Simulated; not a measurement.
# S4Cs2Pd3, PBE +U: a self-consistent calculation at fixed positions

Program: an electronic-structure code (development build), plane waves with its own PAW datasets. The cell is a known structure type with other elements put in, then strained and with its atoms displaced. It was generated, and needn't be a real material.

## Input

Lengths are in Å, energies in eV and positions fractional. Keys for the starting density, mixing and convergence are left out.

```yaml
crystal:
  lattice:
    - [2.860418, 0.124052, 5.384943]
    - [2.939103, -7.115824, -0.209673]
    - [3.225282, -0.031183, -5.599203]
  atoms:
    - { symbol: S, position: [0.600339, 0.193648, 0.233777] }
    - { symbol: S, position: [0.198045, 0.195931, 0.543204] }
    - { symbol: S, position: [0.467291, 0.797378, 0.796282] }
    - { symbol: S, position: [0.738847, 0.775632, 0.431707] }
    - { symbol: Cs, position: [0.190265, 0.656791, 0.166531] }
    - { symbol: Cs, position: [0.850716, 0.341029, 0.835591] }
    - { symbol: Pd, position: [0.450837, 0.020121, 0.499268] }
    - { symbol: Pd, position: [0.057543, 0.999781, 0.517331] }
    - { symbol: Pd, position: [0.528442, 0.005415, 0.987461] }
kpoints:
  mp_grid: { grid: [4, 3, 4], shift: [0.5, 0.0, 0.5] }
magnetization:
  spin_polarized: true
scf:
  occupations: { method: fermi_dirac, width: 0.1475 }
hamiltonian:
  pseudopotentials: { kind: paw }
  xc: pbe
  hubbard:
    projectors: all-electron-ortho-atomic
    sites:
      - { species: Pd, l: d, u_eff: 3.82 }
      - { species: S, l: p, u_eff: 0.0 }
    v: [{ species: [Pd, S], l: [d, p], v: 0.9, r_cut: 2.198 }]
basis:
  ecutwfc: 420
```

## Result

- Free energy: -35867.3855 eV per cell, -3985.2651 eV per atom (its zero depends on the PAW datasets)
- Energy extrapolated to zero smearing: -35867.3662 eV per cell
- Valence electrons: 96
- k-points at the start of the run: 24
- Spin: collinear, with every site's spin moment under 0.01 μB

Electrons near each atom are the smooth valence density's integral over a sphere (radii in Å: S 1.32, Cs 1.40, Pd 1.40). The spheres may overlap, only waves up to 11 Å⁻¹ are summed, and the values aren't ionic charges.

| Atom | Electrons |
|---|---|
| S 1 | 5.39 |
| S 2 | 6.64 |
| S 3 | 5.76 |
| S 4 | 5.22 |
| Cs 5 | 6.70 |
| Cs 6 | 6.69 |
| Pd 7 | 17.79 |
| Pd 8 | 18.29 |
| Pd 9 | 17.66 |

Long-wave Fourier components of the smooth valence density, as the integral over the cell of the density times exp(-iG·r), in electrons:

| h k l | d, Å | Re | Im |
|---|---|---|---|
| 0 1 0 | 7.157 | 47.6 | -2.26 |
| 1 0 -1 | 5.480 | -12.8 | 11.1 |
| 0 0 1 | 5.136 | -16.0 | 1.84 |
| 0 1 1 | 5.091 | -16.8 | 4.79 |
| 1 0 0 | 4.921 | -16.6 | -5.91 |
| 1 1 0 | 4.795 | -17.2 | -7.91 |
| 1 -1 -1 | 4.416 | -24.0 | 12.8 |
| 1 1 -1 | 4.290 | -20.4 | 12.8 |
| 0 1 -1 | 3.621 | -18.3 | -0.68 |
| 0 2 0 | 3.579 | 24.4 | -5.61 |
| 1 -1 0 | 3.578 | -18.3 | -5.50 |
| 0 2 1 | 3.574 | -19.1 | 6.64 |
| 1 2 0 | 3.435 | -18.0 | -3.63 |
| 1 -1 -2 | 3.158 | 1.88 | -4.04 |

This state isn't known to be the ground state.
